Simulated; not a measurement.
# MoSb, PBE: a self-consistent calculation at fixed positions

Program: an electronic-structure code (development build), plane waves with its own PAW datasets. The cell is a known structure type with other elements put in, at an estimated volume. It was generated, and needn't be a real material.

## Input

Lengths are in Å, energies in eV and positions fractional. Keys for the starting density, mixing and convergence are left out.

```yaml
crystal:
  lattice:
    - [0.0, 2.82195199, 2.82195199]
    - [2.82195199, 0.0, 2.82195199]
    - [2.82195199, 2.82195199, 0.0]
  atoms:
    - { symbol: Mo, position: [0.0, 0.0, 0.0], spin: -1.0 }
    - { symbol: Sb, position: [0.5, 0.5, 0.5] }
kpoints:
  mp_grid: { grid: [6, 6, 6], shift: [0.0, 0.0, 0.0] }
magnetization:
  spin_polarized: true
scf:
  occupations: { method: fermi_dirac, width: 0.0226 }
  lower_state_search: "off"
hamiltonian:
  pseudopotentials: { kind: paw }
  xc: pbe
basis:
  ecutwfc: 420
```

## Result

- Free energy: -11438.9450 eV per cell, -5719.4725 eV per atom (its zero depends on the PAW datasets)
- Valence electrons: 29
- Spin: collinear
- Total spin moment of the cell: about -2.2 μB

Electrons near each atom are the smooth valence density's integral over a sphere (radii in Å: Mo 1.40, Sb 1.40). The spheres may overlap, only waves up to 11 Å⁻¹ are summed, and the values aren't ionic charges. The spin moments are the program's own, from other spheres that don't overlap.

| Atom | Electrons | Spin moment, μB |
|---|---|---|
| Mo 1 | 12.51 | -1.85 |
| Sb 2 | 13.27 | 0.07 |

Long-wave Fourier components of the smooth valence density, as its integral over the cell times exp(-iG·r), in electrons:

| h k l | d, Å | Re | Im |
|---|---|---|---|
| 0 0 1 | 3.259 | -1.11 | 0.00 |
| 0 1 0 | 3.259 | -1.11 | 0.00 |
| 1 0 0 | 3.259 | -1.11 | 0.00 |
| 1 1 1 | 3.259 | -1.11 | 0.00 |
| 0 1 1 | 2.822 | 15.6 | 0.00 |
| 1 0 1 | 2.822 | 15.6 | 0.00 |
| 1 1 0 | 2.822 | 15.6 | 0.00 |
| 0 1 -1 | 1.995 | 10.2 | 0.00 |
| 1 0 -1 | 1.995 | 10.2 | 0.00 |
| 1 1 2 | 1.995 | 10.2 | 0.00 |
| 1 2 1 | 1.995 | 10.2 | 0.00 |
| 1 -1 0 | 1.995 | 10.2 | 0.00 |
| 2 1 1 | 1.995 | 10.2 | 0.00 |
| 0 1 2 | 1.702 | -1.58 | 0.00 |

This state isn't known to be the ground state.
